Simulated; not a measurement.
# Cu2F6, r2SCAN +U: a self-consistent calculation at fixed positions

Program: an electronic-structure code (development build), plane waves with its own PAW datasets. The cell is a known structure type with other elements put in, at an estimated volume. It was generated, and needn't be a real material.

## Input

Lengths are in Å, energies in eV and positions fractional. Keys for the starting density, mixing and convergence are left out.

```yaml
crystal:
  lattice:
    - [0.0, 3.65451354, 3.65451354]
    - [3.65451354, 0.0, 3.65451354]
    - [3.65451354, 3.65451354, 0.0]
  atoms:
    - { symbol: Cu, position: [0.0, 0.0, 0.0], spin: 2.0 }
    - { symbol: Cu, position: [0.5, 0.5, 0.5], spin: 2.0 }
    - { symbol: F, position: [0.75, 0.25, 0.25] }
    - { symbol: F, position: [0.25, 0.75, 0.75] }
    - { symbol: F, position: [0.25, 0.75, 0.25] }
    - { symbol: F, position: [0.75, 0.25, 0.75] }
    - { symbol: F, position: [0.25, 0.25, 0.75] }
    - { symbol: F, position: [0.75, 0.75, 0.25] }
kpoints:
  mp_grid: { grid: [4, 4, 4], shift: [0.0, 0.0, 0.0] }
magnetization:
  spin_polarized: true
scf:
  occupations: { method: fermi_dirac }
hamiltonian:
  pseudopotentials: { kind: paw }
  xc: r2scan
  hubbard:
    projectors: all-electron-ortho-atomic
    sites: [{ species: Cu, l: d, u_eff: 4.71 }]
basis:
  ecutwfc: 500
```

## Result

- Free energy: -18113.5060 eV per cell, -2264.1882 eV per atom (its zero depends on the PAW datasets)
- Energy extrapolated to zero smearing: -18113.5059 eV per cell
- Valence electrons: 80
- k-points at the start of the run: 36 (the crystal's symmetry wasn't imposed)
- Spin: collinear
- Total spin moment of the cell: about 0.0 μB

Electrons near each atom are the smooth valence density's integral over a sphere (radii in Å: Cu 1.40, F 0.96). The spheres may overlap, only waves up to 11 Å⁻¹ are summed, and the values aren't ionic charges. The spin moments are the program's own, from other spheres that don't overlap.

| Atom | Electrons | Spin moment, μB |
|---|---|---|
| Cu 1 | 20.06 | -1.21 |
| Cu 2 | 20.06 | 1.22 |
| F 3 | 6.77 | 0.00 |
| F 4 | 6.77 | 0.00 |
| F 5 | 6.77 | 0.00 |
| F 6 | 6.77 | 0.00 |
| F 7 | 6.77 | 0.00 |
| F 8 | 6.77 | 0.00 |

Long-wave Fourier components of the smooth valence density, as its integral over the cell times exp(-iG·r), in electrons:

| h k l | d, Å | Re | Im |
|---|---|---|---|
| 0 1 1 | 3.655 | 42.3 | 0.00 |
| 1 0 1 | 3.655 | 42.3 | 0.00 |
| 1 1 0 | 3.655 | 42.3 | 0.00 |
| 0 1 -1 | 2.584 | 16.3 | 0.00 |
| 1 0 -1 | 2.584 | 16.3 | 0.00 |
| 1 1 2 | 2.584 | 16.3 | 0.00 |
| 1 2 1 | 2.584 | 16.3 | 0.00 |
| 1 -1 0 | 2.584 | 16.3 | 0.00 |
| 2 1 1 | 2.584 | 16.3 | 0.00 |
| 0 0 2 | 2.110 | -1.94 | 0.00 |
| 0 2 0 | 2.110 | -1.94 | 0.00 |
| 2 0 0 | 2.110 | -1.94 | 0.00 |
| 2 2 2 | 2.110 | -1.94 | 0.00 |
| 0 2 2 | 1.827 | 42.5 | 0.00 |

This state isn't known to be the ground state.
